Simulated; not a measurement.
# Ni2Cs2Ba6, r2SCAN: a self-consistent calculation at fixed positions

Program: an electronic-structure code (development build), plane waves with its own PAW datasets. The cell is a known structure type with other elements put in, at an estimated volume. It was generated, and needn't be a real material.

## Input

Lengths are in Å, energies in eV and positions fractional. Keys for the starting density, mixing and convergence are left out.

```yaml
crystal:
  lattice:
    - [3.843359, 6.656891, 0.0]
    - [-3.843359, 6.656891, 0.0]
    - [0.0, 0.0, 6.565651]
  atoms:
    - { symbol: Ni, position: [0.0, 0.0, 0.0] }
    - { symbol: Ni, position: [0.0, 0.0, 0.5] }
    - { symbol: Cs, position: [0.3333, 0.3334, 0.75] }
    - { symbol: Cs, position: [0.6666, 0.6667, 0.25] }
    - { symbol: Ba, position: [0.157, 0.686, 0.25] }
    - { symbol: Ba, position: [0.314, 0.843, 0.75] }
    - { symbol: Ba, position: [0.157, 0.157, 0.25] }
    - { symbol: Ba, position: [0.843, 0.314, 0.75] }
    - { symbol: Ba, position: [0.686, 0.157, 0.25] }
    - { symbol: Ba, position: [0.843, 0.843, 0.75] }
kpoints:
  mp_grid: { grid: [3, 3, 3], shift: [0.0, 0.0, 0.0] }
magnetization:
  spin_polarized: false
scf:
  occupations: { method: fermi_dirac }
  lower_state_search: "off"
hamiltonian:
  pseudopotentials: { kind: paw }
  xc: r2scan
basis:
  ecutwfc: 500
```

## Result

- Free energy: -58842.6050 eV per cell, -5884.2605 eV per atom (its zero depends on the PAW datasets)
- Energy extrapolated to zero smearing: -58842.4473 eV per cell
- Valence electrons: 114
- k-points at the start of the run: 8
- Spin: not polarised

Electrons near each atom are the smooth valence density's integral over a sphere (radii in Å: Ni 1.38, Cs 1.40, Ba 1.40). The spheres may overlap, only waves up to 11 Å⁻¹ are summed, and the values aren't ionic charges.

| Atom | Electrons |
|---|---|
| Ni 1 | 18.09 |
| Ni 2 | 18.09 |
| Cs 3 | 6.72 |
| Cs 4 | 6.72 |
| Ba 5 | 7.58 |
| Ba 6 | 7.58 |
| Ba 7 | 7.58 |
| Ba 8 | 7.58 |
| Ba 9 | 7.58 |
| Ba 10 | 7.58 |

Long-wave Fourier components of the smooth valence density, as its integral over the cell times exp(-iG·r), in electrons:

| h k l | d, Å | Re | Im |
|---|---|---|---|
| 0 1 0 | 6.657 | 38.2 | 0.00 |
| 1 0 0 | 6.657 | 38.2 | 0.00 |
| 1 1 0 | 6.657 | 38.2 | 0.00 |
| 0 1 1 | 4.675 | 0.20 | 0.00 |
| 0 1 -1 | 4.675 | -0.20 | 0.00 |
| 1 0 1 | 4.675 | 0.20 | 0.00 |
| 1 0 -1 | 4.675 | -0.20 | 0.00 |
| 1 1 1 | 4.675 | -0.21 | 0.00 |
| 1 1 -1 | 4.675 | 0.21 | 0.00 |
| 1 -1 0 | 3.843 | 29.5 | 0.01 |
| 1 2 0 | 3.843 | 29.5 | 0.00 |
| 2 1 0 | 3.843 | 29.5 | 0.00 |
| 0 2 0 | 3.328 | 13.5 | 0.00 |
| 2 0 0 | 3.328 | 13.5 | 0.00 |

This state isn't known to be the ground state.
